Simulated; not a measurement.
# K2NaAlF6, r2SCAN: a self-consistent calculation at fixed positions

Program: an electronic-structure code (development build), plane waves with its own PAW datasets. The cell is strained, with displaced atoms. It was generated, and needn't be a real material.

## Input

Lengths are in Å, energies in eV and positions fractional. Keys for the starting density, mixing and convergence are left out.

```yaml
crystal:
  lattice:
    - [0.018991, 3.972937, 3.918918]
    - [3.950896, -0.019034, 3.956943]
    - [3.927316, 3.987381, 0.004546]
  atoms:
    - { symbol: K, position: [0.277587, 0.270464, 0.244101] }
    - { symbol: K, position: [0.771765, 0.711774, 0.747265] }
    - { symbol: Na, position: [0.485957, 0.497728, 0.513563] }
    - { symbol: Al, position: [0.016092, 0.998442, 0.956856] }
    - { symbol: F, position: [0.784836, 0.199417, 0.224171] }
    - { symbol: F, position: [0.231129, 0.777675, 0.215577] }
    - { symbol: F, position: [0.212373, 0.794982, 0.772127] }
    - { symbol: F, position: [0.792005, 0.219059, 0.788082] }
    - { symbol: F, position: [0.22247, 0.232381, 0.778896] }
    - { symbol: F, position: [0.776592, 0.788946, 0.238185] }
kpoints:
  mp_grid: { grid: [4, 4, 4], shift: [0.5, 0.5, 0.0] }
magnetization:
  spin_polarized: false
scf:
  occupations: { method: methfessel_paxton, width: 0.0137 }
  lower_state_search: "off"
hamiltonian:
  pseudopotentials: { kind: paw }
  xc: r2scan
basis:
  ecutwfc: 500
```

## Result

- Free energy: -9987.8948 eV per cell, -998.7895 eV per atom (its zero depends on the PAW datasets)
- Energy extrapolated to zero smearing: -9987.8948 eV per cell
- Valence electrons: 72
- k-points at the start of the run: 32
- Spin: not polarised

Electrons near each atom are the smooth valence density's integral over a sphere (radii in Å: K 1.40, Na 1.40, Al 1.40, F 0.96). The spheres may overlap, only waves up to 11 Å⁻¹ are summed, and the values aren't ionic charges.

| Atom | Electrons |
|---|---|
| K 1 | 7.87 |
| K 2 | 7.87 |
| Na 3 | 8.59 |
| Al 4 | 7.06 |
| F 5 | 6.81 |
| F 6 | 6.80 |
| F 7 | 6.91 |
| F 8 | 6.90 |
| F 9 | 6.84 |
| F 10 | 6.82 |

Long-wave Fourier components of the smooth valence density, as the integral over the cell of the density times exp(-iG·r), in electrons:

| h k l | d, Å | Re | Im |
|---|---|---|---|
| 0 1 0 | 4.594 | -0.39 | -0.30 |
| 1 1 1 | 4.565 | 4.78 | -0.65 |
| 0 0 1 | 4.557 | 0.21 | 0.72 |
| 1 0 0 | 4.535 | 0.91 | -0.84 |
| 1 0 1 | 3.990 | 9.45 | 2.38 |
| 1 1 0 | 3.935 | 9.26 | 2.16 |
| 0 1 1 | 3.929 | 9.62 | -3.09 |
| 0 1 -1 | 2.814 | 6.63 | 0.78 |
| 1 -1 0 | 2.801 | 7.38 | 0.16 |
| 1 1 2 | 2.798 | 7.04 | -2.16 |
| 1 2 1 | 2.796 | 7.26 | 0.77 |
| 2 1 1 | 2.790 | 6.97 | 1.72 |
| 1 0 -1 | 2.766 | 6.39 | -1.91 |
| 1 -1 1 | 2.408 | -5.17 | 0.39 |

This state isn't known to be the ground state.
